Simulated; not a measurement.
# Ru4La2, r2SCAN: a self-consistent calculation at fixed positions

Program: an electronic-structure code (development build), plane waves with its own PAW datasets. The cell is a known structure type with other elements put in, at an estimated volume. It was generated, and needn't be a real material.

## Input

Lengths are in Å, energies in eV and positions fractional. Keys for the starting density, mixing and convergence are left out.

```yaml
crystal:
  lattice:
    - [0.0, 3.884049, 3.884049]
    - [3.884049, 0.0, 3.884049]
    - [3.884049, 3.884049, 0.0]
  atoms:
    - { symbol: Ru, position: [0.625, 0.625, 0.625] }
    - { symbol: Ru, position: [0.125, 0.625, 0.625] }
    - { symbol: Ru, position: [0.625, 0.625, 0.125] }
    - { symbol: Ru, position: [0.625, 0.125, 0.625] }
    - { symbol: La, position: [0.0, 0.0, 0.0] }
    - { symbol: La, position: [0.25, 0.25, 0.25] }
kpoints:
  mp_grid: { grid: [4, 4, 4], shift: [0.0, 0.0, 0.0] }
magnetization:
  spin_polarized: false
scf:
  occupations: { method: fermi_dirac }
  lower_state_search: "off"
hamiltonian:
  pseudopotentials: { kind: paw }
  xc: r2scan
basis:
  ecutwfc: 500
```

## Result

- Free energy: -36092.7450 eV per cell, -6015.4575 eV per atom (its zero depends on the PAW datasets)
- Energy extrapolated to zero smearing: -36092.6000 eV per cell
- Valence electrons: 86
- k-points at the start of the run: 8
- Spin: not polarised

Electrons near each atom are the smooth valence density's integral over a sphere (radii in Å: Ru 1.40, La 1.40). The spheres may overlap, only waves up to 11 Å⁻¹ are summed, and the values aren't ionic charges.

| Atom | Electrons |
|---|---|
| Ru 1 | 15.14 |
| Ru 2 | 15.14 |
| Ru 3 | 15.14 |
| Ru 4 | 15.14 |
| La 5 | 8.34 |
| La 6 | 8.34 |

Long-wave Fourier components of the smooth valence density, as its integral over the cell times exp(-iG·r), in electrons:

| h k l | d, Å | Re | Im |
|---|---|---|---|
| 0 0 1 | 4.485 | -11.2 | 11.2 |
| 0 1 0 | 4.485 | -11.2 | 11.2 |
| 1 0 0 | 4.485 | -11.2 | 11.2 |
| 1 1 1 | 4.485 | -11.2 | -11.2 |
| 0 1 -1 | 2.746 | 6.58 | 0.00 |
| 1 0 -1 | 2.746 | 6.58 | 0.00 |
| 1 1 2 | 2.746 | 6.58 | 0.00 |
| 1 -1 0 | 2.746 | 6.58 | 0.00 |
| 1 2 1 | 2.746 | 6.58 | 0.00 |
| 2 1 1 | 2.746 | 6.58 | 0.00 |
| 0 1 2 | 2.342 | 12.7 | 12.7 |
| 0 2 1 | 2.342 | 12.7 | 12.7 |
| 1 0 2 | 2.342 | 12.7 | 12.7 |
| 1 1 -1 | 2.342 | 12.7 | -12.7 |

This state isn't known to be the ground state.
